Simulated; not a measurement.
# Zn3Ca6N6, a composed functional: a self-consistent calculation at fixed positions

Program: an electronic-structure code (development build), plane waves with its own PAW datasets. The cell is a slab in vacuum. It was generated, and needn't be a real material.

## Input

Lengths are in Å, energies in eV and positions fractional. Keys for the starting density, mixing and convergence are left out.

```yaml
crystal:
  lattice:
    - [6.806223, 0.0, 0.0]
    - [0.934491, 3.488196, 0.0]
    - [0.0, 0.0, 26.31274986]
  atoms:
    - { symbol: Zn, position: [0.076307, 0.976887, 0.36577964] }
    - { symbol: Zn, position: [0.228303, 0.846341, 0.50411897] }
    - { symbol: Zn, position: [0.347, 0.782785, 0.63115963] }
    - { symbol: Ca, position: [0.43537, 0.215427, 0.4295745] }
    - { symbol: Ca, position: [0.603774, 0.198349, 0.54529619] }
    - { symbol: Ca, position: [0.721592, 0.107655, 0.67696269] }
    - { symbol: Ca, position: [0.705377, 0.679104, 0.32303731] }
    - { symbol: Ca, position: [0.85877, 0.575922, 0.45739044] }
    - { symbol: Ca, position: [0.958114, 0.532681, 0.59062049] }
    - { symbol: "N", position: [0.814203, 0.083569, 0.38925325] }
    - { symbol: "N", position: [0.938561, 0.052125, 0.52232164] }
    - { symbol: "N", position: [0.066326, 0.924753, 0.65446142] }
    - { symbol: "N", position: [0.367099, 0.8839, 0.35167564] }
    - { symbol: "N", position: [0.49342, 0.808388, 0.4791154] }
    - { symbol: "N", position: [0.611058, 0.673139, 0.61235326] }
kpoints:
  mp_grid: { grid: [3, 5, 1], shift: [0.5, 0.0, 0.0] }
magnetization:
  spin_polarized: false
scf:
  occupations: { method: fermi_dirac }
  lower_state_search: "off"
hamiltonian:
  pseudopotentials: { kind: paw }
  xc: { exchange: { b88: 0.5, rpw86: 0.5 }, correlation: pbe }
efield:
  axis: 3
  dipole_correction: true
basis:
  ecutwfc: 420
```

## Result

- Free energy: -23312.3592 eV per cell, -1554.1573 eV per atom (its zero depends on the PAW datasets)
- Energy extrapolated to zero smearing: -23312.2866 eV per cell
- Valence electrons: 126
- k-points at the start of the run: 8
- Spin: not polarised

Electrons near each atom are the smooth valence density's integral over a sphere (radii in Å: Zn 1.40, Ca 1.40, N 1.02). The spheres may overlap, only waves up to 11 Å⁻¹ are summed, and the values aren't ionic charges.

| Atom | Electrons |
|---|---|
| Zn 1 | 11.74 |
| Zn 2 | 11.66 |
| Zn 3 | 11.80 |
| Ca 4 | 8.94 |
| Ca 5 | 8.65 |
| Ca 6 | 8.50 |
| Ca 7 | 8.47 |
| Ca 8 | 8.55 |
| Ca 9 | 8.62 |
| N 10 | 4.75 |
| N 11 | 4.75 |
| N 12 | 4.63 |
| N 13 | 4.57 |
| N 14 | 4.92 |
| N 15 | 4.84 |

Long-wave Fourier components of the smooth valence density, as the integral over the cell of the density times exp(-iG·r), in electrons:

| h k l | d, Å | Re | Im |
|---|---|---|---|
| 0 0 1 | 26.313 | -96.4 | 1.60 |
| 0 0 2 | 13.156 | 32.3 | -2.16 |
| 0 0 3 | 8.771 | 17.0 | 1.37 |
| 0 0 4 | 6.578 | -23.3 | 0.27 |
| 1 0 0 | 6.574 | -0.78 | 5.54 |
| 1 0 1 | 6.378 | 0.45 | -3.72 |
| 1 0 -1 | 6.378 | 0.79 | 1.09 |
| 1 0 2 | 5.881 | -0.28 | -1.86 |
| 1 0 -2 | 5.881 | -1.36 | -8.98 |
| 0 0 5 | 5.263 | -0.99 | -2.02 |
| 1 0 3 | 5.261 | 0.88 | 3.38 |
| 1 0 -3 | 5.261 | 3.39 | 7.08 |
| 1 0 4 | 4.650 | -1.25 | -1.97 |
| 1 0 -4 | 4.650 | -5.74 | 4.64 |

This state isn't known to be the ground state.
